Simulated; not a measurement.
# Mo5Bi4, a composed functional: a self-consistent calculation at fixed positions

Program: an electronic-structure code (development build), plane waves with its own PAW datasets. The cell is a known structure type with other elements put in, at an estimated volume. It was generated, and needn't be a real material.

## Input

Lengths are in Å, energies in eV and positions fractional. Keys for the starting density, mixing and convergence are left out.

```yaml
crystal:
  lattice:
    - [0.0, 0.0, 3.64927]
    - [5.272101, -5.272101, 1.824635]
    - [5.272101, 5.272101, -1.824635]
  atoms:
    - { symbol: Mo, position: [0.0, 0.0, 0.0] }
    - { symbol: Mo, position: [0.31212, 0.05866, 0.6829] }
    - { symbol: Mo, position: [0.37078, 0.3171, 0.05866] }
    - { symbol: Mo, position: [0.68788, 0.94134, 0.3171] }
    - { symbol: Mo, position: [0.62922, 0.6829, 0.94134] }
    - { symbol: Bi, position: [0.05161, 0.24427, 0.34749] }
    - { symbol: Bi, position: [0.29588, 0.65251, 0.24427] }
    - { symbol: Bi, position: [0.94839, 0.75573, 0.65251] }
    - { symbol: Bi, position: [0.70412, 0.34749, 0.75573] }
kpoints:
  mp_grid: { grid: [5, 3, 3], shift: [0.5, 0.0, 0.0] }
magnetization:
  spin_polarized: false
scf:
  occupations: { method: gaussian, width: 0.0608 }
  lower_state_search: "off"
hamiltonian:
  pseudopotentials: { kind: paw }
  xc: { exchange: { rpbe: 0.29, rpw86: 0.71 }, correlation: lda }
basis:
  ecutwfc: 420
```

## Result

- Free energy: -75403.0228 eV per cell, -8378.1136 eV per atom (its zero depends on the PAW datasets)
- Energy extrapolated to zero smearing: -75403.0109 eV per cell
- Valence electrons: 130
- k-points at the start of the run: 23
- Spin: not polarised

Electrons near each atom are the smooth valence density's integral over a sphere (radii in Å: Mo 1.40, Bi 1.40). The spheres may overlap, only waves up to 11 Å⁻¹ are summed, and the values aren't ionic charges.

| Atom | Electrons |
|---|---|
| Mo 1 | 12.39 |
| Mo 2 | 12.53 |
| Mo 3 | 12.53 |
| Mo 4 | 12.53 |
| Mo 5 | 12.53 |
| Bi 6 | 13.05 |
| Bi 7 | 13.05 |
| Bi 8 | 13.05 |
| Bi 9 | 13.05 |

Long-wave Fourier components of the smooth valence density, as its integral over the cell times exp(-iG·r), in electrons:

| h k l | d, Å | Re | Im |
|---|---|---|---|
| 0 0 1 | 7.456 | 11.5 | 0.00 |
| 0 1 0 | 7.456 | 11.5 | 0.00 |
| 0 1 1 | 5.272 | -7.01 | 0.00 |
| 0 1 -1 | 5.272 | -7.01 | 0.00 |
| 0 0 2 | 3.728 | -15.1 | 0.00 |
| 0 2 0 | 3.728 | -15.1 | 0.00 |
| 1 0 0 | 3.449 | 1.88 | 0.00 |
| 1 0 -1 | 3.449 | 1.88 | 0.00 |
| 1 1 0 | 3.449 | 1.88 | 0.00 |
| 1 1 -1 | 3.449 | 1.88 | 0.00 |
| 0 1 2 | 3.334 | 5.12 | 0.00 |
| 0 1 -2 | 3.334 | 0.18 | 0.00 |
| 0 2 1 | 3.334 | 0.18 | 0.00 |
| 0 2 -1 | 3.334 | 5.12 | 0.00 |

This state isn't known to be the ground state.
